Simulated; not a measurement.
# RuRh3Hg, PBE: a self-consistent calculation at fixed positions

Program: an electronic-structure code (development build), plane waves with its own PAW datasets. The cell is a known structure type with other elements put in, at an estimated volume. It was generated, and needn't be a real material.

## Input

Lengths are in Å, energies in eV and positions fractional. Keys for the starting density, mixing and convergence are left out.

```yaml
crystal:
  lattice:
    - [4.344329, 0.0, 0.0]
    - [0.0, 4.344329, 0.0]
    - [0.0, 0.0, 4.344329]
  atoms:
    - { symbol: Ru, position: [0.5, 0.5, 0.5] }
    - { symbol: Rh, position: [0.0, 0.5, 0.5] }
    - { symbol: Rh, position: [0.5, 0.0, 0.5] }
    - { symbol: Rh, position: [0.5, 0.5, 0.0] }
    - { symbol: Hg, position: [0.0, 0.0, 0.0] }
kpoints:
  mp_grid: { grid: [4, 4, 4], shift: [0.5, 0.5, 0.5] }
magnetization:
  spin_polarized: false
scf:
  occupations: { method: fermi_dirac, width: 0.0231 }
  lower_state_search: "off"
hamiltonian:
  pseudopotentials: { kind: paw }
  xc: pbe
basis:
  ecutwfc: 420
```

## Result

- Free energy: -38892.6231 eV per cell, -7778.5246 eV per atom (its zero depends on the PAW datasets)
- Energy extrapolated to zero smearing: -38892.6217 eV per cell
- Valence electrons: 87
- k-points at the start of the run: 4
- Spin: not polarised

Electrons near each atom are the smooth valence density's integral over a sphere (radii in Å: Ru 1.40, Rh 1.40, Hg 1.40). The spheres may overlap, only waves up to 11 Å⁻¹ are summed, and the values aren't ionic charges.

| Atom | Electrons |
|---|---|
| Ru 1 | 17.11 |
| Rh 2 | 16.77 |
| Rh 3 | 16.77 |
| Rh 4 | 16.77 |
| Hg 5 | 18.53 |

Long-wave Fourier components of the smooth valence density, as its integral over the cell times exp(-iG·r), in electrons:

| h k l | d, Å | Re | Im |
|---|---|---|---|
| 0 0 1 | 4.344 | -10.0 | 0.00 |
| 0 1 0 | 4.344 | -10.0 | 0.00 |
| 1 0 0 | 4.344 | -10.0 | 0.00 |
| 0 1 1 | 3.072 | 11.6 | 0.00 |
| 0 1 -1 | 3.072 | 11.6 | 0.00 |
| 1 0 1 | 3.072 | 11.6 | 0.00 |
| 1 0 -1 | 3.072 | 11.6 | 0.00 |
| 1 1 0 | 3.072 | 11.6 | 0.00 |
| 1 -1 0 | 3.072 | 11.6 | 0.00 |
| 1 1 1 | 2.508 | 29.5 | 0.00 |
| 1 1 -1 | 2.508 | 29.5 | 0.00 |
| 1 -1 1 | 2.508 | 29.5 | 0.00 |
| 1 -1 -1 | 2.508 | 29.5 | 0.00 |
| 0 0 2 | 2.172 | 38.0 | 0.00 |

This state isn't known to be the ground state.
